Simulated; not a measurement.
# RbHgF3, HSE06 with spin-orbit coupling: a self-consistent calculation at fixed positions

Program: an electronic-structure code (development build), plane waves with its own PAW datasets. The cell is a known structure type with other elements put in, then strained and with its atoms displaced. It was generated, and needn't be a real material.

## Input

Lengths are in Å, energies in eV and positions fractional. Keys for the starting density, mixing and convergence are left out.

```yaml
crystal:
  lattice:
    - [4.674021, -0.048431, -0.053269]
    - [-0.048431, 4.523302, 0.158082]
    - [-0.053269, 0.158082, 4.787226]
  atoms:
    - { symbol: Rb, position: [0.986664, 0.015753, 0.019841] }
    - { symbol: Hg, position: [0.521433, 0.548827, 0.436135] }
    - { symbol: F, position: [0.000402, 0.50824, 0.483568] }
    - { symbol: F, position: [0.460226, 0.98619, 0.434281] }
    - { symbol: F, position: [0.467349, 0.495603, 0.00084] }
kpoints:
  mp_grid: { grid: [2, 2, 2], shift: [0, 0, 0] }
magnetization:
  noncollinear: true
  spin_orbit: true
scf:
  occupations: { method: fermi_dirac }
hamiltonian:
  pseudopotentials: { kind: paw_fr }
  xc: hse06
basis:
  ecutwfc: 420
```

## Result

The hybrid ran on the mesh above. Its free energy and density were then corrected to a 4×4×4 mesh, by adding the change that a PBE run showed between the two meshes.

- Free energy: -19526.2790 eV per cell, -3905.2558 eV per atom (its zero depends on the PAW datasets)
- Valence electrons: 50
- k-points at the start of the run: 8
- Spin: spinor wavefunctions, with every site's spin moment under 0.01 μB

Electrons near each atom are the smooth valence density's integral over a sphere (radii in Å: Rb 1.40, Hg 1.40, F 0.96). The spheres may overlap, only waves up to 11 Å⁻¹ are summed, and the values aren't ionic charges.

| Atom | Electrons |
|---|---|
| Rb 1 | 7.43 |
| Hg 2 | 18.50 |
| F 3 | 6.69 |
| F 4 | 6.74 |
| F 5 | 6.71 |

Long-wave Fourier components of the smooth valence density, as the integral over the cell of the density times exp(-iG·r), in electrons:

| h k l | d, Å | Re | Im |
|---|---|---|---|
| 0 0 1 | 4.778 | -14.5 | -10.4 |
| 1 0 0 | 4.672 | -15.8 | -0.29 |
| 0 1 0 | 4.515 | -15.5 | 4.87 |
| 0 1 1 | 3.398 | 13.1 | -2.45 |
| 1 0 -1 | 3.377 | 10.5 | -7.51 |
| 1 0 1 | 3.305 | 10.7 | 5.16 |
| 1 -1 0 | 3.280 | 11.9 | 2.91 |
| 1 1 0 | 3.215 | 10.8 | -5.95 |
| 0 1 -1 | 3.176 | 8.90 | -7.58 |
| 1 -1 -1 | 2.789 | 7.85 | 3.20 |
| 1 1 1 | 2.709 | 6.27 | 4.98 |
| 1 1 -1 | 2.627 | 11.1 | 8.68 |
| 1 -1 1 | 2.627 | 8.44 | -1.37 |
| 0 0 2 | 2.389 | 22.4 | 10.9 |

This state isn't known to be the ground state.
